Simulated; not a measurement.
# S6Tl4Sn2, PBEsol with spin-orbit coupling: a self-consistent calculation at fixed positions

Program: an electronic-structure code (development build), plane waves with its own PAW datasets. The cell is a crystal's, with a point defect. It was generated, and needn't be a real material.

## Input

Lengths are in Å, energies in eV and positions fractional. Keys for the starting density, mixing and convergence are left out.

```yaml
crystal:
  lattice:
    - [-0.020837, 3.871608, 0.016411]
    - [11.768919, -1.998403, -0.116038]
    - [0.599796, -0.034342, -7.544043]
  atoms:
    - { symbol: S, position: [0.105425, 0.155107, 0.997119] }
    - { symbol: Tl, position: [0.901666, 0.831214, 0.985096] }
    - { symbol: Tl, position: [0.419675, 0.994913, 0.717629] }
    - { symbol: Tl, position: [0.500065, 0.985437, 0.245358] }
    - { symbol: Tl, position: [0.252788, 0.663762, 0.82551] }
    - { symbol: S, position: [0.607322, 0.311392, 0.169538] }
    - { symbol: Sn, position: [0.180151, 0.301764, 0.688955] }
    - { symbol: Sn, position: [0.872585, 0.674752, 0.242771] }
    - { symbol: S, position: [0.108072, 0.161153, 0.497021] }
    - { symbol: S, position: [0.858074, 0.836367, 0.484775] }
    - { symbol: S, position: [0.646393, 0.418619, 0.758085] }
    - { symbol: S, position: [0.288901, 0.593444, 0.269965] }
kpoints:
  mp_grid: { grid: [5, 2, 3], shift: [0.0, 0.5, 0.5] }
magnetization:
  noncollinear: true
  spin_orbit: true
scf:
  occupations: { method: fermi_dirac }
hamiltonian:
  pseudopotentials: { kind: paw_fr }
  xc: pbesol
basis:
  ecutwfc: 420
```

## Result

- Free energy: -62530.5552 eV per cell, -5210.8796 eV per atom (its zero depends on the PAW datasets)
- Energy extrapolated to zero smearing: -62530.4181 eV per cell
- Valence electrons: 116
- k-points at the start of the run: 15
- Spin: spinor wavefunctions, with every site's spin moment under 0.01 μB

Electrons near each atom are the smooth valence density's integral over a sphere (radii in Å: S 1.32, Tl 1.40, Sn 1.40). The spheres may overlap, only waves up to 11 Å⁻¹ are summed, and the values aren't ionic charges.

| Atom | Electrons |
|---|---|
| S 1 | 4.93 |
| Tl 2 | 11.42 |
| Tl 3 | 11.18 |
| Tl 4 | 11.16 |
| Tl 5 | 11.18 |
| S 6 | 4.78 |
| Sn 7 | 12.43 |
| Sn 8 | 12.82 |
| S 9 | 5.19 |
| S 10 | 5.06 |
| S 11 | 5.34 |
| S 12 | 5.75 |

Long-wave Fourier components of the smooth valence density, as its integral over the cell times exp(-iG·r), in electrons:

| h k l | d, Å | Re | Im |
|---|---|---|---|
| 0 1 0 | 11.713 | 11.3 | 12.5 |
| 0 0 1 | 7.538 | 7.53 | 5.02 |
| 0 1 1 | 6.610 | 13.2 | 10.1 |
| 0 1 -1 | 6.098 | -14.9 | 13.0 |
| 0 2 0 | 5.856 | -10.9 | -1.50 |
| 0 2 1 | 4.836 | -16.7 | -3.01 |
| 0 2 -1 | 4.439 | 6.04 | 2.26 |
| 0 3 0 | 3.904 | 27.5 | 7.65 |
| 1 -1 0 | 3.826 | 3.08 | -6.53 |
| 1 0 0 | 3.813 | 3.51 | -9.50 |
| 0 0 2 | 3.769 | -27.3 | -3.72 |
| 0 1 2 | 3.684 | -6.69 | -4.69 |
| 0 3 1 | 3.599 | -0.47 | -1.43 |
| 0 1 -2 | 3.499 | 23.5 | 2.01 |

A later search on this cell and these settings reached a state 2.9 meV per atom lower, so the state above isn't the ground state.
